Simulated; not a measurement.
# Cr2Sb2, r2SCAN +U: a self-consistent calculation at fixed positions

Program: an electronic-structure code (development build), plane waves with its own PAW datasets. The cell is a known structure type with other elements put in, at an estimated volume. It was generated, and needn't be a real material.

## Input

Lengths are in Å, energies in eV and positions fractional. Keys for the starting density, mixing and convergence are left out.

```yaml
crystal:
  lattice:
    - [5.57966499, 2.7898325, 2.7898325]
    - [2.7898325, 5.57966499, 2.7898325]
    - [2.7898325, 2.7898325, 5.57966499]
  atoms:
    - { symbol: Cr, position: [0.0, 0.0, 0.0], spin: 3.0 }
    - { symbol: Cr, position: [0.5, 0.5, 0.5], spin: -3.0 }
    - { symbol: Sb, position: [0.25, 0.25, 0.25] }
    - { symbol: Sb, position: [0.75, 0.75, 0.75] }
kpoints:
  mp_grid: { grid: [5, 5, 5], shift: [0.0, 0.0, 0.0] }
magnetization:
  spin_polarized: true
scf:
  occupations: { method: gaussian, width: 0.021 }
hamiltonian:
  pseudopotentials: { kind: paw }
  xc: r2scan
  hubbard:
    projectors: all-electron-ortho-atomic
    sites: [{ species: Cr, l: d, u_eff: 3.83 }]
basis:
  ecutwfc: 500
```

## Result

- Free energy: -19760.2448 eV per cell, -4940.0612 eV per atom (its zero depends on the PAW datasets)
- Energy extrapolated to zero smearing: -19760.2446 eV per cell
- Valence electrons: 58
- k-points at the start of the run: 19
- Spin: collinear
- Total spin moment of the cell: about 0.0 μB

Electrons near each atom are the smooth valence density's integral over a sphere (radii in Å: Cr 1.40, Sb 1.40). The spheres may overlap, only waves up to 11 Å⁻¹ are summed, and the values aren't ionic charges. The spin moments are the program's own, from other spheres that don't overlap.

| Atom | Electrons | Spin moment, μB |
|---|---|---|
| Cr 1 | 13.10 | 3.99 |
| Cr 2 | 13.10 | -3.99 |
| Sb 3 | 13.24 | 0.00 |
| Sb 4 | 13.24 | 0.00 |

Long-wave Fourier components of the smooth valence density, as the integral over the cell of the density times exp(-iG·r), in electrons:

| h k l | d, Å | Re | Im |
|---|---|---|---|
| 2 2 2 | 3.221 | 0.84 | 0.00 |
| 1 0 1 | 3.221 | 0.81 | 0.00 |
| 1 1 0 | 3.221 | 0.81 | 0.00 |
| 0 1 1 | 3.221 | 0.81 | 0.00 |
| 1 1 2 | 2.790 | 34.5 | 0.00 |
| 1 2 1 | 2.790 | 34.5 | 0.00 |
| 2 1 1 | 2.790 | 34.5 | 0.00 |
| 3 2 3 | 1.973 | 24.7 | 0.00 |
| 3 3 2 | 1.973 | 24.7 | 0.00 |
| 2 3 3 | 1.973 | 24.7 | 0.00 |
| 0 1 -1 | 1.973 | 24.7 | 0.00 |
| 1 0 -1 | 1.973 | 24.7 | 0.00 |
| 1 -1 0 | 1.973 | 24.7 | 0.00 |
| 3 3 4 | 1.682 | 1.64 | 0.00 |

This state isn't known to be the ground state.
